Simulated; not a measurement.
# K4Ge2As4, PBE: a self-consistent calculation at fixed positions

Program: an electronic-structure code (development build), plane waves with its own PAW datasets. The cell is a slab in vacuum. It was generated, and needn't be a real material.

## Input

Lengths are in Å, energies in eV and positions fractional. Keys for the starting density, mixing and convergence are left out.

```yaml
crystal:
  lattice:
    - [8.314071, 0.0, 0.0]
    - [-2.716599, 7.922365, 0.0]
    - [0.0, 0.0, 20.44037091]
  atoms:
    - { symbol: K, position: [0.015109, 0.308413, 0.53604396] }
    - { symbol: K, position: [0.490185, 0.194505, 0.46129359] }
    - { symbol: K, position: [0.415964, 0.691898, 0.58415627] }
    - { symbol: K, position: [0.066117, 0.788737, 0.41584373] }
    - { symbol: Ge, position: [0.620725, 0.638791, 0.44592408] }
    - { symbol: Ge, position: [0.817197, 0.852586, 0.56310507] }
    - { symbol: As, position: [0.72538, 0.524294, 0.5433689] }
    - { symbol: As, position: [0.699087, 0.929032, 0.46109336] }
    - { symbol: As, position: [0.17385, 0.956081, 0.57136943] }
    - { symbol: As, position: [0.302752, 0.522746, 0.43427539] }
kpoints:
  mp_grid: { grid: [3, 3, 1], shift: [0.0, 0.5, 0.0] }
magnetization:
  spin_polarized: false
scf:
  occupations: { method: fermi_dirac }
  lower_state_search: "off"
hamiltonian:
  pseudopotentials: { kind: paw }
  xc: pbe
efield:
  axis: 3
  dipole_correction: true
  amplitude: -0.193
basis:
  ecutwfc: 420
```

## Result

- Free energy: -34165.7350 eV per cell, -3416.5735 eV per atom (its zero depends on the PAW datasets)
- Energy extrapolated to zero smearing: -34165.5637 eV per cell
- Valence electrons: 124
- k-points at the start of the run: 5
- Spin: not polarised

Electrons near each atom are the smooth valence density's integral over a sphere (radii in Å: K 1.40, Ge 1.40, As 1.40). The spheres may overlap, only waves up to 11 Å⁻¹ are summed, and the values aren't ionic charges.

| Atom | Electrons |
|---|---|
| K 1 | 7.82 |
| K 2 | 7.82 |
| K 3 | 7.84 |
| K 4 | 7.80 |
| Ge 5 | 12.97 |
| Ge 6 | 12.73 |
| As 7 | 13.94 |
| As 8 | 14.07 |
| As 9 | 13.71 |
| As 10 | 13.85 |

Long-wave Fourier components of the smooth valence density, as its integral over the cell times exp(-iG·r), in electrons:

| h k l | d, Å | Re | Im |
|---|---|---|---|
| 0 0 1 | 20.440 | -114 | 1.59 |
| 0 0 2 | 10.220 | 87.1 | -2.39 |
| 0 1 0 | 7.922 | -3.20 | 34.9 |
| 1 0 0 | 7.865 | -8.47 | 13.8 |
| 0 1 1 | 7.387 | 2.53 | -23.7 |
| 0 1 -1 | 7.387 | 3.92 | -37.8 |
| 1 0 1 | 7.340 | 6.73 | -7.72 |
| 1 0 -1 | 7.340 | 9.93 | -21.7 |
| 0 0 3 | 6.814 | -50.5 | 1.98 |
| 1 -1 0 | 6.790 | 29.9 | 4.90 |
| 1 -1 1 | 6.444 | -20.8 | -3.30 |
| 1 -1 -1 | 6.444 | -34.5 | -6.40 |
| 0 1 2 | 6.261 | -2.28 | 7.86 |
| 0 1 -2 | 6.261 | -4.19 | 31.6 |

This state isn't known to be the ground state.
